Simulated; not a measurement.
# Yb4Ru, PBE: a self-consistent calculation at fixed positions

Program: an electronic-structure code (development build), plane waves with its own PAW datasets. The system is an isolated atom, molecule or cluster in a periodic box.

## Input

Lengths are in Å, energies in eV and positions fractional. Keys for the starting density, mixing and convergence are left out.

```yaml
crystal:
  lattice:
    - [16.05995, 0.0, 0.0]
    - [0.0, 18.979087, 0.0]
    - [0.0, 0.0, 14.652633]
  atoms:
    - { symbol: Yb, position: [0.525078702, 0.560934617, 0.530624894] }
    - { symbol: Yb, position: [0.446763473, 0.437294495, 0.464819022] }
    - { symbol: Yb, position: [0.606571812, 0.689508904, 0.5978308] }
    - { symbol: Yb, position: [0.366927523, 0.310491096, 0.4021692] }
    - { symbol: Ru, position: [0.633072477, 0.439016862, 0.492143648] }
kpoints:
  mp_grid: { grid: [1, 1, 1], shift: [0.0, 0.0, 0.0] }
magnetization:
  spin_polarized: false
scf:
  occupations: { method: fermi_dirac, width: 0.0288 }
  lower_state_search: "off"
hamiltonian:
  pseudopotentials: { kind: paw }
  xc: pbe
basis:
  ecutwfc: 420
```

## Result

- Free energy: -61045.7188 eV per cell, -12209.1438 eV per atom (its zero depends on the PAW datasets)
- Energy extrapolated to zero smearing: -61045.6826 eV per cell
- Valence electrons: 112
- k-points at the start of the run: 1
- Spin: not polarised

Electrons near each atom are the smooth valence density's integral over a sphere (radii in Å: Yb 1.40, Ru 1.40). The spheres may overlap, only waves up to 11 Å⁻¹ are summed, and the values aren't ionic charges.

| Atom | Electrons |
|---|---|
| Yb 1 | 22.16 |
| Yb 2 | 22.16 |
| Yb 3 | 22.02 |
| Yb 4 | 22.03 |
| Ru 5 | 14.72 |

Long-wave Fourier components of the smooth valence density, as its integral over the cell times exp(-iG·r), in electrons:

| h k l | d, Å | Re | Im |
|---|---|---|---|
| 0 1 0 | 18.979 | -76.2 | -6.25 |
| 1 0 0 | 16.060 | -90.3 | 5.00 |
| 0 0 1 | 14.653 | -100 | -1.44 |
| 1 1 0 | 12.260 | 34.6 | -4.78 |
| 1 -1 0 | 12.260 | 93.1 | -7.52 |
| 0 1 1 | 11.598 | 41.8 | 7.33 |
| 0 1 -1 | 11.598 | 99.1 | 4.73 |
| 1 0 1 | 10.824 | 61.5 | -6.02 |
| 1 0 -1 | 10.824 | 101 | -4.87 |
| 0 2 0 | 9.489 | 10.7 | 11.0 |
| 1 1 1 | 9.403 | -6.60 | 5.88 |
| 1 1 -1 | 9.403 | -65.6 | 3.18 |
| 1 -1 1 | 9.403 | -95.8 | 6.02 |
| 1 -1 -1 | 9.403 | -69.7 | 9.90 |

This state isn't known to be the ground state.
